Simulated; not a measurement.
# Pd2Ca2Sn2, r2SCAN: a self-consistent calculation at fixed positions

Program: an electronic-structure code (development build), plane waves with its own PAW datasets. The cell is a known structure type with other elements put in, at an estimated volume. It was generated, and needn't be a real material.

## Input

Lengths are in Å, energies in eV and positions fractional. Keys for the starting density, mixing and convergence are left out.

```yaml
crystal:
  lattice:
    - [4.50768699, 0.0, 0.0]
    - [-2.2538435, 3.90377278, 0.0]
    - [0.0, 0.0, 6.76474469]
  atoms:
    - { symbol: Pd, position: [0.3333, 0.6667, 0.25] }
    - { symbol: Pd, position: [0.6666, 0.3333, 0.75] }
    - { symbol: Ca, position: [0.0, 0.0, 0.0] }
    - { symbol: Ca, position: [0.0, 0.0, 0.5] }
    - { symbol: Sn, position: [0.3333, 0.6667, 0.75] }
    - { symbol: Sn, position: [0.6666, 0.3333, 0.25] }
kpoints:
  mp_grid: { grid: [5, 5, 3], shift: [0.0, 0.0, 0.0] }
magnetization:
  spin_polarized: false
scf:
  occupations: { method: cold, width: 0.2839 }
  lower_state_search: "off"
hamiltonian:
  pseudopotentials: { kind: paw }
  xc: r2scan
basis:
  ecutwfc: 500
```

## Result

- Free energy: -29696.0943 eV per cell, -4949.3490 eV per atom (its zero depends on the PAW datasets)
- Energy extrapolated to zero smearing: -29696.0980 eV per cell
- Valence electrons: 84
- k-points at the start of the run: 18
- Spin: not polarised

Electrons near each atom are the smooth valence density's integral over a sphere (radii in Å: Pd 1.40, Ca 1.40, Sn 1.40). The spheres may overlap, only waves up to 11 Å⁻¹ are summed, and the values aren't ionic charges.

| Atom | Electrons |
|---|---|
| Pd 1 | 17.51 |
| Pd 2 | 17.51 |
| Ca 3 | 8.61 |
| Ca 4 | 8.61 |
| Sn 5 | 12.52 |
| Sn 6 | 12.52 |

Long-wave Fourier components of the smooth valence density, as the integral over the cell of the density times exp(-iG·r), in electrons:

| h k l | d, Å | Re | Im |
|---|---|---|---|
| 0 1 0 | 3.904 | -10.1 | 0.00 |
| 1 0 0 | 3.904 | -10.1 | -0.01 |
| 1 -1 0 | 3.904 | -10.1 | -0.01 |
| 0 0 2 | 3.382 | -31.3 | 0.00 |
| 0 1 1 | 3.381 | 6.51 | 0.00 |
| 0 1 -1 | 3.381 | -6.51 | 0.00 |
| 1 0 1 | 3.381 | -6.51 | 0.00 |
| 1 0 -1 | 3.381 | 6.51 | 0.00 |
| 1 -1 1 | 3.381 | 6.51 | 0.00 |
| 1 -1 -1 | 3.381 | -6.51 | 0.00 |
| 0 1 2 | 2.556 | 26.7 | 0.00 |
| 0 1 -2 | 2.556 | 26.7 | 0.00 |
| 1 0 2 | 2.556 | 26.8 | 0.01 |
| 1 0 -2 | 2.556 | 26.8 | 0.01 |

This state isn't known to be the ground state.
